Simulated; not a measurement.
# Si2CaCu2, PBE: a self-consistent calculation at fixed positions

Program: an electronic-structure code (development build), plane waves with its own PAW datasets. The cell is a known structure type with other elements put in, then strained and with its atoms displaced. It was generated, and needn't be a real material.

## Input

Lengths are in Å, energies in eV and positions fractional. Keys for the starting density, mixing and convergence are left out.

```yaml
crystal:
  lattice:
    - [0.060667, 4.071501, -0.056513]
    - [4.093571, 0.060667, -0.054383]
    - [2.144424, 2.136025, -5.160906]
  atoms:
    - { symbol: Si, position: [0.395295, 0.438368, 0.194575] }
    - { symbol: Si, position: [0.62673, 0.611654, 0.798119] }
    - { symbol: Ca, position: [0.068516, 0.031688, 0.972545] }
    - { symbol: Cu, position: [0.753452, 0.258617, 0.501716] }
    - { symbol: Cu, position: [0.259186, 0.758039, 0.47785] }
kpoints:
  mp_grid: { grid: [5, 5, 4], shift: [0.5, 0.5, 0.0] }
magnetization:
  spin_polarized: false
scf:
  occupations: { method: fermi_dirac }
  lower_state_search: "off"
hamiltonian:
  pseudopotentials: { kind: paw }
  xc: pbe
basis:
  ecutwfc: 420
```

## Result

- Free energy: -16339.7997 eV per cell, -3267.9599 eV per atom (its zero depends on the PAW datasets)
- Energy extrapolated to zero smearing: -16339.7782 eV per cell
- Valence electrons: 56
- k-points at the start of the run: 51
- Spin: not polarised

Electrons near each atom are the smooth valence density's integral over a sphere (radii in Å: Si 1.40, Ca 1.40, Cu 1.40). The spheres may overlap, only waves up to 11 Å⁻¹ are summed, and the values aren't ionic charges.

| Atom | Electrons |
|---|---|
| Si 1 | 3.71 |
| Si 2 | 3.67 |
| Ca 3 | 8.54 |
| Cu 4 | 18.49 |
| Cu 5 | 18.50 |

Long-wave Fourier components of the smooth valence density, as its integral over the cell times exp(-iG·r), in electrons:

| h k l | d, Å | Re | Im |
|---|---|---|---|
| 0 0 1 | 5.103 | -24.7 | -0.80 |
| 0 1 1 | 3.832 | 6.35 | 0.24 |
| 1 0 1 | 3.815 | 1.42 | -1.64 |
| 0 1 0 | 3.764 | 3.38 | -0.82 |
| 1 0 0 | 3.745 | 2.75 | -2.58 |
| 1 1 1 | 2.928 | -21.8 | -2.06 |
| 1 -1 0 | 2.844 | -21.4 | -1.41 |
| 0 1 2 | 2.650 | 1.24 | 0.36 |
| 1 0 2 | 2.645 | 8.76 | -0.11 |
| 0 1 -1 | 2.583 | 2.74 | -1.58 |
| 1 1 2 | 2.582 | 31.9 | -0.48 |
| 1 0 -1 | 2.576 | 6.88 | -3.06 |
| 0 0 2 | 2.551 | 29.9 | 4.99 |
| 1 1 0 | 2.499 | 30.5 | -5.28 |

This state isn't known to be the ground state.
